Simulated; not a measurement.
# NbS, PBEsol with spin-orbit coupling: a self-consistent calculation at fixed positions

Program: an electronic-structure code (development build), plane waves with its own PAW datasets. The cell is a known structure type with other elements put in, at an estimated volume. It was generated, and needn't be a real material.

## Input

Lengths are in Å, energies in eV and positions fractional. Keys for the starting density, mixing and convergence are left out.

```yaml
crystal:
  lattice:
    - [0.0, 2.62473813, 2.62473813]
    - [2.62473813, 0.0, 2.62473813]
    - [2.62473813, 2.62473813, 0.0]
  atoms:
    - { symbol: Nb, position: [0.0, 0.0, 0.0], spin: 1, spin_axis: [0.70711, 0.70711, 0.0] }
    - { symbol: S, position: [0.25, 0.25, 0.25] }
kpoints:
  mp_grid: { grid: [6, 6, 6], shift: [0.0, 0.0, 0.0] }
magnetization:
  noncollinear: true
  spin_orbit: true
scf:
  occupations: { method: gaussian, width: 0.2377 }
hamiltonian:
  pseudopotentials: { kind: paw_fr }
  xc: pbesol
basis:
  ecutwfc: 420
```

## Result

- Free energy: -5381.8561 eV per cell, -2690.9280 eV per atom (its zero depends on the PAW datasets)
- Energy extrapolated to zero smearing: -5381.8305 eV per cell
- Valence electrons: 19
- k-points at the start of the run: 75
- Spin: spinor wavefunctions, with every site's spin moment under 0.01 μB

Electrons near each atom are the smooth valence density's integral over a sphere (radii in Å: Nb 1.40, S 1.32). The spheres may overlap, only waves up to 11 Å⁻¹ are summed, and the values aren't ionic charges.

| Atom | Electrons |
|---|---|
| Nb 1 | 11.88 |
| S 2 | 6.07 |

Long-wave Fourier components of the smooth valence density, as the integral over the cell of the density times exp(-iG·r), in electrons:

| h k l | d, Å | Re | Im |
|---|---|---|---|
| 0 0 1 | 3.031 | 6.89 | -2.68 |
| 0 1 0 | 3.031 | 6.89 | -2.68 |
| 1 0 0 | 3.031 | 6.89 | -2.68 |
| 1 1 1 | 3.031 | 6.89 | 2.68 |
| 0 1 1 | 2.625 | 3.78 | 0.00 |
| 1 0 1 | 2.625 | 3.78 | 0.00 |
| 1 1 0 | 2.625 | 3.78 | 0.00 |
| 0 1 -1 | 1.856 | 3.77 | 0.00 |
| 1 0 -1 | 1.856 | 3.77 | 0.00 |
| 1 1 2 | 1.856 | 3.77 | 0.00 |
| 1 -1 0 | 1.856 | 3.77 | 0.00 |
| 1 2 1 | 1.856 | 3.77 | 0.00 |
| 2 1 1 | 1.856 | 3.77 | 0.00 |
| 0 1 2 | 1.583 | 2.09 | 0.04 |

This state isn't known to be the ground state.
